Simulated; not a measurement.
# Ga2Th4, a composed functional: a self-consistent calculation at fixed positions

Program: an electronic-structure code (development build), plane waves with its own PAW datasets. The cell is a known structure type with other elements put in, then strained and with its atoms displaced. It was generated, and needn't be a real material.

## Input

Lengths are in Å, energies in eV and positions fractional. Keys for the starting density, mixing and convergence are left out.

```yaml
crystal:
  lattice:
    - [-0.017811, 0.01217, 5.926381]
    - [3.709355, -3.744391, 2.944247]
    - [3.728891, 3.746116, -2.966755]
  atoms:
    - { symbol: Ga, position: [0.206699, 0.023351, 0.945572] }
    - { symbol: Ga, position: [0.763699, 0.014248, 0.042579] }
    - { symbol: Th, position: [0.71558, 0.434152, 0.838505] }
    - { symbol: Th, position: [0.235186, 0.17625, 0.543234] }
    - { symbol: Th, position: [0.331685, 0.494621, 0.147741] }
    - { symbol: Th, position: [0.798765, 0.902699, 0.450925] }
kpoints:
  mp_grid: { grid: [3, 2, 2], shift: [0, 0, 0] }
magnetization:
  spin_polarized: false
scf:
  occupations: { method: fermi_dirac }
hamiltonian:
  pseudopotentials: { kind: paw }
  xc:
    exchange: pbe
    correlation: pbe
    exx: { coeff: 0.308, omega: 0.235 }
basis:
  ecutwfc: 420
```

## Result

The hybrid ran on the mesh above. Its free energy and density were then corrected to a 4×4×4 mesh, by adding the change that a PBE run showed between the two meshes.

- Free energy: -60513.2625 eV per cell, -10085.5437 eV per atom (its zero depends on the PAW datasets)
- Valence electrons: 74
- k-points at the start of the run: 8
- Spin: not polarised

Electrons near each atom are the smooth valence density's integral over a sphere (radii in Å: Ga 1.40, Th 1.40). The spheres may overlap, only waves up to 11 Å⁻¹ are summed, and the values aren't ionic charges.

| Atom | Electrons |
|---|---|
| Ga 1 | 12.37 |
| Ga 2 | 12.41 |
| Th 3 | 8.62 |
| Th 4 | 8.55 |
| Th 5 | 8.53 |
| Th 6 | 8.64 |

Long-wave Fourier components of the smooth valence density, as its integral over the cell times exp(-iG·r), in electrons:

| h k l | d, Å | Re | Im |
|---|---|---|---|
| 0 0 1 | 5.284 | 15.4 | 0.93 |
| 0 1 0 | 5.281 | 17.4 | -8.90 |
| 1 0 0 | 4.660 | 1.70 | 0.87 |
| 1 0 -1 | 4.649 | -1.42 | -0.88 |
| 1 1 -1 | 4.641 | -4.43 | -1.92 |
| 1 1 0 | 4.621 | 2.61 | 3.60 |
| 0 1 -1 | 3.751 | 2.20 | -1.95 |
| 0 1 1 | 3.719 | 10.9 | -1.77 |
| 2 1 -1 | 2.963 | -4.87 | -4.67 |
| 1 -1 0 | 2.924 | 10.8 | 1.18 |
| 1 0 1 | 2.918 | 2.25 | 1.74 |
| 1 1 -2 | 2.915 | -15.3 | 1.00 |
| 1 -1 -1 | 2.913 | -12.9 | 0.92 |
| 1 0 -2 | 2.909 | 3.98 | -2.47 |

This state isn't known to be the ground state.
